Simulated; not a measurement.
# Cd3Nb, PBE0 with spin-orbit coupling: a self-consistent calculation at fixed positions

Program: an electronic-structure code (development build), plane waves with its own PAW datasets. The cell matches entry 2310296 of the Crystallography Open Database, at 1.000 times its volume per atom.

## Input

Lengths are in Å, energies in eV and positions fractional. Keys for the starting density, mixing and convergence are left out.

```yaml
crystal:
  lattice:
    - [4.215662, 0.0, 0.0]
    - [0.0, 4.215662, 0.0]
    - [0.0, 0.0, 4.215662]
  atoms:
    - { symbol: Cd, position: [0.0, 0.5, 0.5] }
    - { symbol: Cd, position: [0.5, 0.0, 0.5] }
    - { symbol: Cd, position: [0.5, 0.5, 0.0] }
    - { symbol: Nb, position: [0.0, 0.0, 0.0] }
kpoints:
  mp_grid: { grid: [3, 3, 3], shift: [0, 0, 0] }
magnetization:
  noncollinear: true
  spin_orbit: true
scf:
  occupations: { method: fermi_dirac, width: 0.0153 }
hamiltonian:
  pseudopotentials: { kind: paw_fr }
  xc: pbe0
basis:
  ecutwfc: 420
```

## Result

The hybrid ran on the mesh above. Its free energy and density were then corrected to a 4×4×4 mesh, by adding the change that a PBE run showed between the two meshes.

- Free energy: -29322.0959 eV per cell, -7330.5240 eV per atom (its zero depends on the PAW datasets)
- Valence electrons: 73
- Spin: spinor wavefunctions, with every site's spin moment under 0.01 μB

Electrons near each atom are the smooth valence density's integral over a sphere (radii in Å: Cd 1.40, Nb 1.40). The spheres may overlap, only waves up to 11 Å⁻¹ are summed, and the values aren't ionic charges.

| Atom | Electrons |
|---|---|
| Cd 1 | 18.96 |
| Cd 2 | 18.96 |
| Cd 3 | 18.96 |
| Nb 4 | 11.14 |

Long-wave Fourier components of the smooth valence density, as its integral over the cell times exp(-iG·r), in electrons:

| h k l | d, Å | Re | Im |
|---|---|---|---|
| 0 0 1 | 4.216 | -6.96 | 0.00 |
| 0 1 0 | 4.216 | -6.96 | 0.00 |
| 1 0 0 | 4.216 | -6.97 | 0.00 |
| 0 1 1 | 2.981 | -6.84 | 0.00 |
| 0 1 -1 | 2.981 | -6.85 | 0.00 |
| 1 0 1 | 2.981 | -6.82 | 0.00 |
| 1 0 -1 | 2.981 | -6.87 | 0.00 |
| 1 1 0 | 2.981 | -6.82 | 0.00 |
| 1 -1 0 | 2.981 | -6.87 | 0.00 |
| 1 1 1 | 2.434 | 39.2 | 0.00 |
| 1 1 -1 | 2.434 | 39.2 | 0.00 |
| 1 -1 1 | 2.434 | 39.2 | 0.00 |
| 1 -1 -1 | 2.434 | 39.2 | 0.00 |
| 0 0 2 | 2.108 | 33.5 | 0.00 |

This state isn't known to be the ground state.
